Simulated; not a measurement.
# CoSnTi, a composed functional: a self-consistent calculation at fixed positions

Program: an electronic-structure code (development build), plane waves with its own PAW datasets. The cell is a known structure type with other elements put in, at an estimated volume. It was generated, and needn't be a real material.

## Input

Lengths are in Å, energies in eV and positions fractional. Keys for the starting density, mixing and convergence are left out.

```yaml
crystal:
  lattice:
    - [0.0, 3.140882, 3.140882]
    - [3.140882, 0.0, 3.140882]
    - [3.140882, 3.140882, 0.0]
  atoms:
    - { symbol: Co, position: [0.0, 0.0, 0.0] }
    - { symbol: Sn, position: [0.5, 0.5, 0.5] }
    - { symbol: Ti, position: [0.25, 0.25, 0.25] }
kpoints:
  mp_grid: { grid: [5, 5, 5], shift: [0.0, 0.0, 0.0] }
magnetization:
  spin_polarized: false
scf:
  occupations: { method: fermi_dirac }
  lower_state_search: "off"
hamiltonian:
  pseudopotentials: { kind: paw }
  xc:
    exchange: { pbe: { weight: 1.0, kappa: 1.219, mu: 0.2197 } }
    correlation: { pbe: { weight: 1.0, beta: 0.0683 } }
basis:
  ecutwfc: 420
```

## Result

- Free energy: -13660.3630 eV per cell, -4553.4543 eV per atom (its zero depends on the PAW datasets)
- Energy extrapolated to zero smearing: -13660.3069 eV per cell
- Valence electrons: 43
- k-points at the start of the run: 10
- Spin: not polarised

Electrons near each atom are the smooth valence density's integral over a sphere (radii in Å: Co 1.39, Sn 1.40, Ti 1.40). The spheres may overlap, only waves up to 11 Å⁻¹ are summed, and the values aren't ionic charges.

| Atom | Electrons |
|---|---|
| Co 1 | 16.34 |
| Sn 2 | 12.44 |
| Ti 3 | 10.90 |

Long-wave Fourier components of the smooth valence density, as its integral over the cell times exp(-iG·r), in electrons:

| h k l | d, Å | Re | Im |
|---|---|---|---|
| 0 0 1 | 3.627 | 4.28 | -8.25 |
| 0 1 0 | 3.627 | 4.28 | -8.25 |
| 1 0 0 | 3.627 | 4.28 | -8.25 |
| 1 1 1 | 3.627 | 4.28 | 8.25 |
| 0 1 1 | 3.141 | 13.8 | 0.00 |
| 1 0 1 | 3.141 | 13.8 | 0.00 |
| 1 1 0 | 3.141 | 13.8 | 0.00 |
| 0 1 -1 | 2.221 | 21.8 | 0.00 |
| 1 0 -1 | 2.221 | 21.8 | 0.00 |
| 1 1 2 | 2.221 | 21.8 | 0.00 |
| 1 2 1 | 2.221 | 21.8 | 0.00 |
| 1 -1 0 | 2.221 | 21.8 | 0.00 |
| 2 1 1 | 2.221 | 21.8 | 0.00 |
| 0 1 2 | 1.894 | 4.28 | 4.44 |

This state isn't known to be the ground state.
